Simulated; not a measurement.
# BeK4As2, PBE: a self-consistent calculation at fixed positions

Program: an electronic-structure code (development build), plane waves with its own PAW datasets. The cell is strained, with displaced atoms. It was generated, and needn't be a real material.

## Input

Lengths are in Å, energies in eV and positions fractional. Keys for the starting density, mixing and convergence are left out.

```yaml
crystal:
  lattice:
    - [2.858211, 4.95798, -0.001432]
    - [-2.835539, 4.94489, -0.008184]
    - [0.002663, -3.309358, 8.599569]
  atoms:
    - { symbol: Be, position: [0.04922, 0.982056, 0.983659] }
    - { symbol: K, position: [0.341685, 0.375433, 0.103524] }
    - { symbol: K, position: [0.598495, 0.633269, 0.885886] }
    - { symbol: As, position: [0.124028, 0.089683, 0.230532] }
    - { symbol: As, position: [0.976404, 0.905391, 0.735825] }
    - { symbol: K, position: [0.216747, 0.205859, 0.619537] }
    - { symbol: K, position: [0.797226, 0.829173, 0.37645] }
kpoints:
  mp_grid: { grid: [4, 4, 2], shift: [0.0, 0.0, 0.5] }
magnetization:
  spin_polarized: false
scf:
  occupations: { method: gaussian, width: 0.1186 }
  lower_state_search: "off"
hamiltonian:
  pseudopotentials: { kind: paw }
  xc: pbe
basis:
  ecutwfc: 420
```

## Result

- Free energy: -15958.6899 eV per cell, -2279.8128 eV per atom (its zero depends on the PAW datasets)
- Energy extrapolated to zero smearing: -15958.6899 eV per cell
- Valence electrons: 68
- k-points at the start of the run: 16
- Spin: not polarised

Electrons near each atom are the smooth valence density's integral over a sphere (radii in Å: Be 1.31, K 1.40, As 1.40). The spheres may overlap, only waves up to 11 Å⁻¹ are summed, and the values aren't ionic charges.

| Atom | Electrons |
|---|---|
| Be 1 | 1.95 |
| K 2 | 7.86 |
| K 3 | 7.86 |
| As 4 | 14.06 |
| As 5 | 14.08 |
| K 6 | 7.84 |
| K 7 | 7.85 |

Long-wave Fourier components of the smooth valence density, as its integral over the cell times exp(-iG·r), in electrons:

| h k l | d, Å | Re | Im |
|---|---|---|---|
| 0 0 1 | 8.596 | 3.06 | 0.50 |
| 1 1 -1 | 4.864 | 15.1 | -10.8 |
| 1 0 0 | 4.858 | 17.3 | -9.49 |
| 0 1 0 | 4.836 | 18.6 | 0.19 |
| 1 1 0 | 4.619 | 2.13 | -2.47 |
| 1 0 -1 | 4.616 | -0.66 | -4.78 |
| 0 1 -1 | 4.606 | 2.15 | 0.28 |
| 0 0 2 | 4.298 | -20.1 | -4.83 |
| 1 1 -2 | 3.931 | -14.3 | 2.77 |
| 1 0 1 | 3.926 | -15.0 | -0.89 |
| 0 1 1 | 3.909 | -19.3 | -1.86 |
| 1 1 1 | 3.568 | 0.08 | 3.30 |
| 1 0 -2 | 3.568 | 1.44 | 9.50 |
| 0 1 -2 | 3.568 | 0.12 | 1.40 |

This state isn't known to be the ground state.
